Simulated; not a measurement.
# LuS2Rb, BLYP: a self-consistent calculation at fixed positions

Program: an electronic-structure code (development build), plane waves with its own PAW datasets. The cell is strained, with displaced atoms. It was generated, and needn't be a real material.

## Input

Lengths are in Å, energies in eV and positions fractional. Keys for the starting density, mixing and convergence are left out.

```yaml
crystal:
  lattice:
    - [1.970817, 3.401809, -0.06336]
    - [-1.993832, 3.415096, -0.120107]
    - [0.115913, -2.474349, 7.451159]
  atoms:
    - { symbol: Lu, position: [0.510455, 0.495885, 0.501607] }
    - { symbol: S, position: [0.217123, 0.230801, 0.697281] }
    - { symbol: S, position: [0.763091, 0.786763, 0.315765] }
    - { symbol: Rb, position: [0.006962, 0.979521, 0.986843] }
kpoints:
  mp_grid: { grid: [5, 5, 3], shift: [0.5, 0.5, 0.0] }
magnetization:
  spin_polarized: false
scf:
  occupations: { method: fermi_dirac, width: 0.0494 }
  lower_state_search: "off"
hamiltonian:
  pseudopotentials: { kind: paw }
  xc: blyp
basis:
  ecutwfc: 420
```

## Result

- Free energy: -19856.0607 eV per cell, -4964.0152 eV per atom (its zero depends on the PAW datasets)
- Energy extrapolated to zero smearing: -19856.0607 eV per cell
- Valence electrons: 46
- k-points at the start of the run: 38
- Spin: not polarised

Electrons near each atom are the smooth valence density's integral over a sphere (radii in Å: Lu 1.40, S 1.32, Rb 1.40). The spheres may overlap, only waves up to 11 Å⁻¹ are summed, and the values aren't ionic charges.

| Atom | Electrons |
|---|---|
| Lu 1 | 22.90 |
| S 2 | 5.49 |
| S 3 | 5.48 |
| Rb 4 | 7.51 |

Long-wave Fourier components of the smooth valence density, as its integral over the cell times exp(-iG·r), in electrons:

| h k l | d, Å | Re | Im |
|---|---|---|---|
| 0 0 1 | 7.380 | -19.3 | 1.02 |
| 0 0 2 | 3.690 | 18.8 | 0.91 |
| 1 1 -1 | 3.393 | -13.1 | 0.58 |
| 1 0 0 | 3.376 | -12.5 | 1.05 |
| 0 1 0 | 3.367 | -12.3 | 0.07 |
| 0 1 -1 | 3.329 | 16.5 | 0.97 |
| 1 0 -1 | 3.267 | 16.5 | -2.22 |
| 1 1 0 | 3.206 | 16.6 | -0.37 |
| 1 1 -2 | 2.973 | 26.2 | -0.21 |
| 1 0 1 | 2.905 | 25.3 | -1.03 |
| 0 1 1 | 2.852 | 24.7 | 0.65 |
| 0 1 -2 | 2.785 | -10.1 | -0.82 |
| 1 0 -2 | 2.708 | -10.1 | 0.38 |
| 1 1 1 | 2.631 | -9.74 | 1.26 |

This state isn't known to be the ground state.
